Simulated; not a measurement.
# Sb2Mg2Cu2, a composed functional: a self-consistent calculation at fixed positions

Program: an electronic-structure code (development build), plane waves with its own PAW datasets. The cell is strained, with displaced atoms. It was generated, and needn't be a real material.

## Input

Lengths are in Å, energies in eV and positions fractional. Keys for the starting density, mixing and convergence are left out.

```yaml
crystal:
  lattice:
    - [-6.004185, 2.923968, 2.945277]
    - [3.045982, 0.019799, 3.013257]
    - [3.054442, 3.017329, 0.011338]
  atoms:
    - { symbol: Sb, position: [0.004425, 0.012337, 0.977896] }
    - { symbol: Sb, position: [0.497968, 0.504634, 0.474838] }
    - { symbol: Mg, position: [0.264525, 0.777748, 0.745326] }
    - { symbol: Mg, position: [0.756481, 0.22725, 0.313303] }
    - { symbol: Cu, position: [0.104764, 0.343374, 0.391372] }
    - { symbol: Cu, position: [0.604475, 0.872097, 0.915015] }
kpoints:
  mp_grid: { grid: [3, 5, 5], shift: [0.0, 0.0, 0.0] }
magnetization:
  spin_polarized: false
scf:
  occupations: { method: gaussian, width: 0.2068 }
  lower_state_search: "off"
hamiltonian:
  pseudopotentials: { kind: paw }
  xc: { exchange: r2scan, correlation: pbe }
basis:
  ecutwfc: 500
```

## Result

- Free energy: -30112.4337 eV per cell, -5018.7389 eV per atom (its zero depends on the PAW datasets)
- Energy extrapolated to zero smearing: -30112.4261 eV per cell
- Valence electrons: 88
- k-points at the start of the run: 38
- Spin: not polarised

Electrons near each atom are the smooth valence density's integral over a sphere (radii in Å: Sb 1.40, Mg 1.40, Cu 1.40). The spheres may overlap, only waves up to 11 Å⁻¹ are summed, and the values aren't ionic charges.

| Atom | Electrons |
|---|---|
| Sb 1 | 13.40 |
| Sb 2 | 13.43 |
| Mg 3 | 9.11 |
| Mg 4 | 9.12 |
| Cu 5 | 18.99 |
| Cu 6 | 19.03 |

Long-wave Fourier components of the smooth valence density, as the integral over the cell of the density times exp(-iG·r), in electrons:

| h k l | d, Å | Re | Im |
|---|---|---|---|
| 1 0 0 | 6.848 | -0.48 | -0.54 |
| 1 -1 -1 | 3.672 | -3.09 | 3.33 |
| 0 0 1 | 3.629 | -1.84 | -1.50 |
| 0 1 0 | 3.626 | 4.63 | -2.32 |
| 0 1 1 | 3.497 | 7.31 | 35.6 |
| 1 0 -1 | 3.480 | -4.08 | 24.7 |
| 1 -1 0 | 3.467 | 4.46 | 32.6 |
| 2 0 0 | 3.424 | 12.8 | -28.1 |
| 2 -1 -1 | 3.026 | 4.54 | -10.3 |
| 1 1 0 | 2.993 | 3.33 | -9.08 |
| 1 0 1 | 2.989 | 1.95 | 0.45 |
| 2 0 -1 | 2.754 | 5.50 | -1.03 |
| 1 1 1 | 2.752 | -3.73 | 2.25 |
| 2 -1 0 | 2.743 | 0.61 | -1.66 |

This state isn't known to be the ground state.
